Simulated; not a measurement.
# I6Cs2Sn, PBE: a self-consistent calculation at fixed positions

Program: an electronic-structure code (development build), plane waves with its own PAW datasets. The cell is strained, with displaced atoms. It was generated, and needn't be a real material.

## Input

Lengths are in Å, energies in eV and positions fractional. Keys for the starting density, mixing and convergence are left out.

```yaml
crystal:
  lattice:
    - [-0.211742, 5.579531, 5.855922]
    - [6.043971, -0.308422, 5.952601]
    - [5.816479, 5.448718, -0.08093]
  atoms:
    - { symbol: I, position: [0.711453, 0.208126, 0.278534] }
    - { symbol: I, position: [0.23993, 0.724535, 0.249365] }
    - { symbol: I, position: [0.263286, 0.73325, 0.750268] }
    - { symbol: I, position: [0.757019, 0.234214, 0.758422] }
    - { symbol: I, position: [0.248609, 0.254937, 0.728999] }
    - { symbol: I, position: [0.742597, 0.758436, 0.256876] }
    - { symbol: Cs, position: [0.273109, 0.227266, 0.259376] }
    - { symbol: Cs, position: [0.767156, 0.747841, 0.760115] }
    - { symbol: Sn, position: [0.999188, 0.006434, 0.99097] }
kpoints:
  mp_grid: { grid: [3, 3, 3], shift: [0.5, 0.5, 0.5] }
magnetization:
  spin_polarized: false
scf:
  occupations: { method: fermi_dirac }
  lower_state_search: "off"
hamiltonian:
  pseudopotentials: { kind: paw }
  xc: pbe
basis:
  ecutwfc: 420
```

## Result

- Free energy: -62450.8405 eV per cell, -6938.9823 eV per atom (its zero depends on the PAW datasets)
- Energy extrapolated to zero smearing: -62450.8116 eV per cell
- Valence electrons: 134
- k-points at the start of the run: 14
- Spin: not polarised

Electrons near each atom are the smooth valence density's integral over a sphere (radii in Å: I 1.40, Cs 1.40, Sn 1.40). The spheres may overlap, only waves up to 11 Å⁻¹ are summed, and the values aren't ionic charges.

| Atom | Electrons |
|---|---|
| I 1 | 15.09 |
| I 2 | 15.07 |
| I 3 | 15.07 |
| I 4 | 15.12 |
| I 5 | 15.07 |
| I 6 | 15.08 |
| Cs 7 | 6.68 |
| Cs 8 | 6.68 |
| Sn 9 | 12.06 |

Long-wave Fourier components of the smooth valence density, as its integral over the cell times exp(-iG·r), in electrons:

| h k l | d, Å | Re | Im |
|---|---|---|---|
| 0 1 0 | 7.032 | 15.0 | -0.01 |
| 1 0 0 | 6.875 | 8.09 | -0.28 |
| 0 0 1 | 6.674 | 7.68 | 0.72 |
| 1 1 1 | 6.547 | 21.7 | 1.65 |
| 0 1 1 | 6.023 | 27.8 | 0.36 |
| 1 1 0 | 5.943 | 25.8 | 12.1 |
| 1 0 1 | 5.655 | 27.9 | 5.26 |
| 1 -1 0 | 4.286 | -5.64 | 6.02 |
| 1 2 1 | 4.232 | -4.46 | -2.84 |
| 1 0 -1 | 4.228 | -4.65 | -4.12 |
| 0 1 -1 | 4.160 | -6.74 | 5.42 |
| 2 1 1 | 4.035 | -7.36 | -0.51 |
| 1 1 2 | 3.977 | -5.91 | -3.23 |
| 0 2 1 | 3.698 | 7.28 | -1.38 |

This state isn't known to be the ground state.
